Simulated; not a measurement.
# HgAl, r2SCAN: a self-consistent calculation at fixed positions

Program: an electronic-structure code (development build), plane waves with its own PAW datasets. The system is an isolated atom, molecule or cluster in a periodic box.

## Input

Lengths are in Å, energies in eV and positions fractional. Keys for the starting density, mixing and convergence are left out.

```yaml
crystal:
  lattice:
    - [13.397307, 0.0, 0.0]
    - [0.0, 13.397307, 0.0]
    - [0.0, 0.0, 13.397307]
  atoms:
    - { symbol: Hg, position: [0.5, 0.5, 0.387901335], spin: 1.0 }
    - { symbol: Al, position: [0.5, 0.5, 0.612098665] }
kpoints:
  mp_grid: { grid: [1, 1, 1], shift: [0.0, 0.0, 0.0] }
magnetization:
  spin_polarized: true
scf:
  occupations: { method: fermi_dirac, width: 0.0171 }
hamiltonian:
  pseudopotentials: { kind: paw }
  xc: r2scan
basis:
  ecutwfc: 500
```

## Result

- Free energy: -14364.5060 eV per cell, -7182.2530 eV per atom (its zero depends on the PAW datasets)
- Energy extrapolated to zero smearing: -14364.5060 eV per cell
- Valence electrons: 23
- k-points at the start of the run: 1 (the crystal's symmetry wasn't imposed)
- Spin: collinear
- Total spin moment of the cell: about 1.0 μB

Electrons near each atom are the smooth valence density's integral over a sphere (radii in Å: Hg 1.40, Al 1.40). The spheres may overlap, only waves up to 11 Å⁻¹ are summed, and the values aren't ionic charges. The spin moments are the program's own, from other spheres that don't overlap.

| Atom | Electrons | Spin moment, μB |
|---|---|---|
| Hg 1 | 18.49 | 0.01 |
| Al 2 | 1.55 | 0.29 |

Long-wave Fourier components of the smooth valence density, as its integral over the cell times exp(-iG·r), in electrons:

| h k l | d, Å | Re | Im |
|---|---|---|---|
| 0 0 1 | 13.397 | -17.0 | -10.8 |
| 0 1 0 | 13.397 | -22.2 | 0.00 |
| 1 0 0 | 13.397 | -22.2 | 0.00 |
| 0 1 1 | 9.473 | 16.4 | 10.6 |
| 0 1 -1 | 9.473 | 16.4 | -10.6 |
| 1 0 1 | 9.473 | 16.4 | 10.6 |
| 1 0 -1 | 9.473 | 16.4 | -10.6 |
| 1 1 0 | 9.473 | 21.6 | 0.00 |
| 1 -1 0 | 9.473 | 21.3 | 0.00 |
| 1 1 1 | 7.735 | -15.9 | -10.4 |
| 1 1 -1 | 7.735 | -15.9 | 10.4 |
| 1 -1 1 | 7.735 | -15.7 | -10.5 |
| 1 -1 -1 | 7.735 | -15.7 | 10.5 |
| 0 0 2 | 6.699 | 3.32 | 15.7 |

This state isn't known to be the ground state.
